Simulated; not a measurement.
# FeSnCu2S4, r2SCAN +U: a self-consistent calculation at fixed positions

Program: an electronic-structure code (development build), plane waves with its own PAW datasets. The cell is strained, with displaced atoms. It was generated, and needn't be a real material.

## Input

Lengths are in Å, energies in eV and positions fractional. Keys for the starting density, mixing and convergence are left out.

```yaml
crystal:
  lattice:
    - [-0.001631, 5.349453, 0.009837]
    - [5.353515, -0.001631, -0.016865]
    - [2.692506, 2.664249, -5.261271]
  atoms:
    - { symbol: Fe, position: [0.00153, 0.032664, 0.971449] }
    - { symbol: Sn, position: [0.54791, 0.507848, 0.995436] }
    - { symbol: Cu, position: [0.285637, 0.740521, 0.504934] }
    - { symbol: Cu, position: [0.761735, 0.24212, 0.487633] }
    - { symbol: S, position: [0.343899, 0.338784, 0.738601] }
    - { symbol: S, position: [0.637858, 0.161535, 0.26401] }
    - { symbol: S, position: [0.83656, 0.881468, 0.75412] }
    - { symbol: S, position: [0.125725, 0.612143, 0.272746] }
kpoints:
  mp_grid: { grid: [4, 4, 4], shift: [0.0, 0.0, 0.0] }
magnetization:
  spin_polarized: true
scf:
  occupations: { method: fermi_dirac }
hamiltonian:
  pseudopotentials: { kind: paw }
  xc: r2scan
  hubbard:
    projectors: all-electron-ortho-atomic
    sites:
      - { species: Cu, l: d, u_eff: 2.59 }
      - { species: Fe, l: d, u_eff: 4.06 }
basis:
  ecutwfc: 500
```

## Result

- Free energy: -27409.0451 eV per cell, -3426.1306 eV per atom (its zero depends on the PAW datasets)
- Energy extrapolated to zero smearing: -27409.0448 eV per cell
- Valence electrons: 92
- k-points at the start of the run: 36
- Spin: collinear
- Total spin moment of the cell: about 4.0 μB

Electrons near each atom are the smooth valence density's integral over a sphere (radii in Å: Fe 1.40, Sn 1.40, Cu 1.40, S 1.32). The spheres may overlap, only waves up to 11 Å⁻¹ are summed, and the values aren't ionic charges. The spin moments are the program's own, from other spheres that don't overlap.

| Atom | Electrons | Spin moment, μB |
|---|---|---|
| Fe 1 | 15.63 | 3.16 |
| Sn 2 | 12.80 | 0.01 |
| Cu 3 | 18.72 | 0.04 |
| Cu 4 | 19.26 | 0.03 |
| S 5 | 5.73 | 0.03 |
| S 6 | 5.88 | 0.03 |
| S 7 | 5.87 | 0.02 |
| S 8 | 5.46 | 0.04 |

Long-wave Fourier components of the smooth valence density, as the integral over the cell of the density times exp(-iG·r), in electrons:

| h k l | d, Å | Re | Im |
|---|---|---|---|
| 0 0 1 | 5.258 | -10.7 | 2.02 |
| 0 1 1 | 4.783 | 1.57 | 1.91 |
| 1 0 0 | 4.775 | 0.90 | 3.66 |
| 1 0 1 | 4.761 | 7.55 | 4.72 |
| 0 1 0 | 4.759 | 2.25 | -3.87 |
| 1 -1 0 | 3.785 | -9.62 | 7.17 |
| 1 1 1 | 3.783 | -9.73 | -5.29 |
| 1 -1 -1 | 3.082 | 49.6 | -19.7 |
| 1 1 2 | 3.073 | 48.3 | -12.4 |
| 1 1 0 | 3.068 | 47.1 | 2.56 |
| 1 -1 1 | 3.062 | 47.0 | 8.00 |
| 0 1 2 | 2.941 | 5.54 | 2.93 |
| 1 0 -1 | 2.937 | 4.00 | 0.89 |
| 1 0 2 | 2.927 | -2.72 | 6.50 |

This state isn't known to be the ground state.
